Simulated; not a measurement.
# F6Cs2Co2, r2SCAN +U: a self-consistent calculation at fixed positions

Program: an electronic-structure code (development build), plane waves with its own PAW datasets. The cell is a known structure type with other elements put in, at an estimated volume. It was generated, and needn't be a real material.

## Input

Lengths are in Å, energies in eV and positions fractional. Keys for the starting density, mixing and convergence are left out.

```yaml
crystal:
  lattice:
    - [4.346211, 0.0, 0.0]
    - [0.0, 8.692422, 0.0]
    - [0.0, 0.0, 4.346211]
  atoms:
    - { symbol: F, position: [0.5, 0.0, 0.0] }
    - { symbol: F, position: [0.5, 0.5, 0.0] }
    - { symbol: F, position: [0.0, 0.25, 0.0] }
    - { symbol: F, position: [0.0, 0.75, 0.0] }
    - { symbol: F, position: [0.0, 0.0, 0.5] }
    - { symbol: F, position: [0.0, 0.5, 0.5] }
    - { symbol: Cs, position: [0.5, 0.25, 0.5] }
    - { symbol: Cs, position: [0.5, 0.75, 0.5] }
    - { symbol: Co, position: [0.0, 0.0, 0.0], spin: 3.0 }
    - { symbol: Co, position: [0.0, 0.5, 0.0], spin: -3.0 }
kpoints:
  mp_grid: { grid: [4, 2, 4], shift: [0.5, 0.5, 0.5] }
magnetization:
  spin_polarized: true
scf:
  occupations: { method: cold, width: 0.1734 }
hamiltonian:
  pseudopotentials: { kind: paw }
  xc: r2scan
  hubbard:
    projectors: all-electron-ortho-atomic
    sites: [{ species: Co, l: d, u_eff: 1.98 }]
    double_counting: amf
basis:
  ecutwfc: 500
```

## Result

- Free energy: -26503.2878 eV per cell, -2650.3288 eV per atom (its zero depends on the PAW datasets)
- Energy extrapolated to zero smearing: -26503.2878 eV per cell
- Valence electrons: 94
- k-points at the start of the run: 16 (the crystal's symmetry wasn't imposed)
- Spin: collinear
- Total spin moment of the cell: about 0.0 μB

Electrons near each atom are the smooth valence density's integral over a sphere (radii in Å: F 0.96, Cs 1.40, Co 1.39). The spheres may overlap, only waves up to 11 Å⁻¹ are summed, and the values aren't ionic charges. The spin moments are the program's own, from other spheres that don't overlap.

| Atom | Electrons | Spin moment, μB |
|---|---|---|
| F 1 | 6.73 | 0.04 |
| F 2 | 6.73 | -0.04 |
| F 3 | 6.73 | 0.00 |
| F 4 | 6.73 | 0.00 |
| F 5 | 6.73 | 0.04 |
| F 6 | 6.73 | -0.04 |
| Cs 7 | 6.75 | 0.00 |
| Cs 8 | 6.75 | 0.00 |
| Co 9 | 15.81 | 2.71 |
| Co 10 | 15.81 | -2.71 |

Long-wave Fourier components of the smooth valence density, as the integral over the cell of the density times exp(-iG·r), in electrons:

| h k l | d, Å | Re | Im |
|---|---|---|---|
| 0 0 1 | 4.346 | 30.7 | 0.00 |
| 0 2 0 | 4.346 | 30.7 | 0.00 |
| 1 0 0 | 4.346 | 30.7 | 0.00 |
| 0 2 1 | 3.073 | 20.0 | 0.00 |
| 0 2 -1 | 3.073 | 20.1 | 0.00 |
| 1 0 1 | 3.073 | 20.0 | 0.00 |
| 1 0 -1 | 3.073 | 20.0 | 0.00 |
| 1 2 0 | 3.073 | 20.0 | 0.00 |
| 1 -2 0 | 3.073 | 20.0 | 0.00 |
| 1 1 1 | 2.897 | -0.03 | 0.00 |
| 1 1 -1 | 2.897 | 0.04 | 0.00 |
| 1 -1 1 | 2.897 | -0.04 | 0.00 |
| 1 -1 -1 | 2.897 | 0.03 | 0.00 |
| 1 2 1 | 2.509 | -10.8 | 0.00 |

This state isn't known to be the ground state.
